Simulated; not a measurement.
# ReIrO6Sr2, r2SCAN with spin-orbit coupling: a self-consistent calculation at fixed positions

Program: an electronic-structure code (development build), plane waves with its own PAW datasets. The cell is a known structure type with other elements put in, at an estimated volume. It was generated, and needn't be a real material.

## Input

Lengths are in Å, energies in eV and positions fractional. Keys for the starting density, mixing and convergence are left out.

```yaml
crystal:
  lattice:
    - [0.0, 5.543355, 0.0]
    - [5.543355, 0.0, 0.0]
    - [2.771677, 2.771677, -3.957633]
  atoms:
    - { symbol: Re, position: [0.5, 0.5, 0.0] }
    - { symbol: Ir, position: [0.0, 0.0, 0.0] }
    - { symbol: O, position: [0.2277, 0.2861, 0.0] }
    - { symbol: O, position: [0.2861, 0.7723, 0.0] }
    - { symbol: O, position: [0.7723, 0.7139, 0.0] }
    - { symbol: O, position: [0.7139, 0.2277, 0.0] }
    - { symbol: O, position: [0.2571, 0.2571, 0.4858] }
    - { symbol: O, position: [0.7429, 0.7429, 0.5142] }
    - { symbol: Sr, position: [0.75, 0.25, 0.5] }
    - { symbol: Sr, position: [0.25, 0.75, 0.5] }
kpoints:
  mp_grid: { grid: [4, 4, 5], shift: [0.5, 0.5, 0.5] }
magnetization:
  noncollinear: true
  spin_orbit: true
scf:
  occupations: { method: fermi_dirac, width: 0.0257 }
hamiltonian:
  pseudopotentials: { kind: paw_fr }
  xc: r2scan
basis:
  ecutwfc: 500
```

## Result

- Free energy: -33297.7530 eV per cell, -3329.7753 eV per atom (its zero depends on the PAW datasets)
- Energy extrapolated to zero smearing: -33297.7381 eV per cell
- Valence electrons: 88
- k-points at the start of the run: 40
- Spin: spinor wavefunctions, with every site's spin moment under 0.01 μB

Electrons near each atom are the smooth valence density's integral over a sphere (radii in Å: Re 1.40, Ir 1.40, O 0.95, Sr 1.40). The spheres may overlap, only waves up to 11 Å⁻¹ are summed, and the values aren't ionic charges.

| Atom | Electrons |
|---|---|
| Re 1 | 14.77 |
| Ir 2 | 16.38 |
| O 3 | 5.83 |
| O 4 | 5.83 |
| O 5 | 5.83 |
| O 6 | 5.83 |
| O 7 | 5.82 |
| O 8 | 5.82 |
| Sr 9 | 8.05 |
| Sr 10 | 8.05 |

Long-wave Fourier components of the smooth valence density, as its integral over the cell times exp(-iG·r), in electrons:

| h k l | d, Å | Re | Im |
|---|---|---|---|
| 0 1 0 | 4.541 | 0.61 | 0.00 |
| 0 1 1 | 4.541 | 0.62 | 0.00 |
| 1 0 0 | 4.541 | 0.61 | 0.00 |
| 1 0 1 | 4.541 | 0.61 | 0.00 |
| 0 0 1 | 3.958 | 20.5 | 0.00 |
| 1 1 1 | 3.920 | 19.6 | 0.00 |
| 1 -1 0 | 3.920 | 19.6 | 0.00 |
| 1 1 0 | 2.785 | 15.9 | 0.00 |
| 1 1 2 | 2.785 | 15.9 | 0.00 |
| 1 -1 1 | 2.785 | 15.9 | 0.00 |
| 1 -1 -1 | 2.785 | 15.9 | 0.00 |
| 0 2 1 | 2.772 | 17.5 | 0.00 |
| 2 0 1 | 2.772 | 17.5 | 0.00 |
| 0 1 2 | 2.382 | 1.84 | 0.00 |

A later search on this cell and these settings reached a state 40 meV per atom lower, so the state above isn't the ground state.
